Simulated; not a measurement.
# Ru4F12, a composed functional +U: a self-consistent calculation at fixed positions

Program: an electronic-structure code (development build), plane waves with its own PAW datasets. The cell is a slab in vacuum. It was generated, and needn't be a real material.

## Input

Lengths are in Å, energies in eV and positions fractional. Keys for the starting density, mixing and convergence are left out.

```yaml
crystal:
  lattice:
    - [5.519113, 0.0, 0.0]
    - [2.5032, 4.498925, 0.0]
    - [0.0, 0.0, 18.861712]
  atoms:
    - { symbol: Ru, position: [0.771544, 0.700641, 0.177809], spin: 2.0 }
    - { symbol: Ru, position: [0.503823, 0.335159, 0.394488], spin: 2.0 }
    - { symbol: Ru, position: [0.388108, 0.378826, 0.07324], spin: 2.0 }
    - { symbol: Ru, position: [0.143699, 0.040845, 0.279812], spin: 2.0 }
    - { symbol: F, position: [0.547309, 0.207251, 0.161347] }
    - { symbol: F, position: [0.226981, 0.768304, 0.365443] }
    - { symbol: F, position: [0.770109, 0.038103, 0.019777] }
    - { symbol: F, position: [0.432912, 0.786466, 0.230288] }
    - { symbol: F, position: [0.579863, 0.621327, 0.096881] }
    - { symbol: F, position: [0.288942, 0.313437, 0.30613] }
    - { symbol: F, position: [0.962236, 0.27623, 0.195398] }
    - { symbol: F, position: [0.68712, 0.91649, 0.406496] }
    - { symbol: F, position: [0.085516, 0.731824, 0.123224] }
    - { symbol: F, position: [0.811699, 0.35795, 0.32844] }
    - { symbol: F, position: [0.180816, 0.154379, 0.056224] }
    - { symbol: F, position: [0.873967, 0.801375, 0.269919] }
kpoints:
  mp_grid: { grid: [4, 4, 1], shift: [0.5, 0.5, 0.0] }
magnetization:
  spin_polarized: true
scf:
  occupations: { method: fermi_dirac }
hamiltonian:
  pseudopotentials: { kind: paw }
  xc: { exchange: { slater: 0.32, b88: 0.68 }, correlation: pbesol }
  hubbard:
    projectors: all-electron-ortho-atomic
    sites: [{ species: Ru, l: d, u_eff: 1.05 }]
basis:
  ecutwfc: 420
```

## Result

- Free energy: -32995.4132 eV per cell, -2062.2133 eV per atom (its zero depends on the PAW datasets)
- Energy extrapolated to zero smearing: -32995.2904 eV per cell
- Valence electrons: 148
- k-points at the start of the run: 8
- Spin: collinear
- Total spin moment of the cell: about 7.2 μB

Electrons near each atom are the smooth valence density's integral over a sphere (radii in Å: Ru 1.40, F 0.96). The spheres may overlap, only waves up to 11 Å⁻¹ are summed, and the values aren't ionic charges. The spin moments are the program's own, from other spheres that don't overlap.

| Atom | Electrons | Spin moment, μB |
|---|---|---|
| Ru 1 | 15.24 | 0.52 |
| Ru 2 | 14.81 | 1.99 |
| Ru 3 | 15.00 | 0.81 |
| Ru 4 | 15.64 | 0.61 |
| F 5 | 6.68 | 0.02 |
| F 6 | 6.69 | 0.07 |
| F 7 | 6.54 | 0.09 |
| F 8 | 6.84 | 0.13 |
| F 9 | 6.69 | 0.09 |
| F 10 | 6.69 | 0.08 |
| F 11 | 6.73 | 0.04 |
| F 12 | 6.65 | 0.19 |
| F 13 | 6.66 | 0.04 |
| F 14 | 6.69 | 0.11 |
| F 15 | 6.58 | 0.13 |
| F 16 | 6.65 | 0.03 |

Long-wave Fourier components of the smooth valence density, as its integral over the cell times exp(-iG·r), in electrons:

| h k l | d, Å | Re | Im |
|---|---|---|---|
| 0 0 1 | 18.862 | 19.8 | -106 |
| 0 0 2 | 9.431 | -24.8 | -10.2 |
| 0 0 3 | 6.287 | 12.4 | -22.4 |
| 1 0 0 | 4.823 | -11.1 | 0.03 |
| 0 0 4 | 4.715 | -16.5 | -14.2 |
| 1 0 1 | 4.673 | 1.00 | 1.95 |
| 1 0 -1 | 4.673 | 2.45 | -1.53 |
| 1 1 0 | 4.584 | 2.28 | 11.2 |
| 0 1 0 | 4.499 | 1.57 | -8.04 |
| 1 1 1 | 4.455 | -8.20 | 2.07 |
| 1 1 -1 | 4.455 | -4.61 | 0.77 |
| 0 1 1 | 4.376 | -3.54 | -0.79 |
| 0 1 -1 | 4.376 | -2.97 | 1.25 |
| 1 0 2 | 4.294 | -12.7 | -1.14 |

A later search on this cell and these settings reached a state 2.5 meV per atom lower, so the state above isn't the ground state.
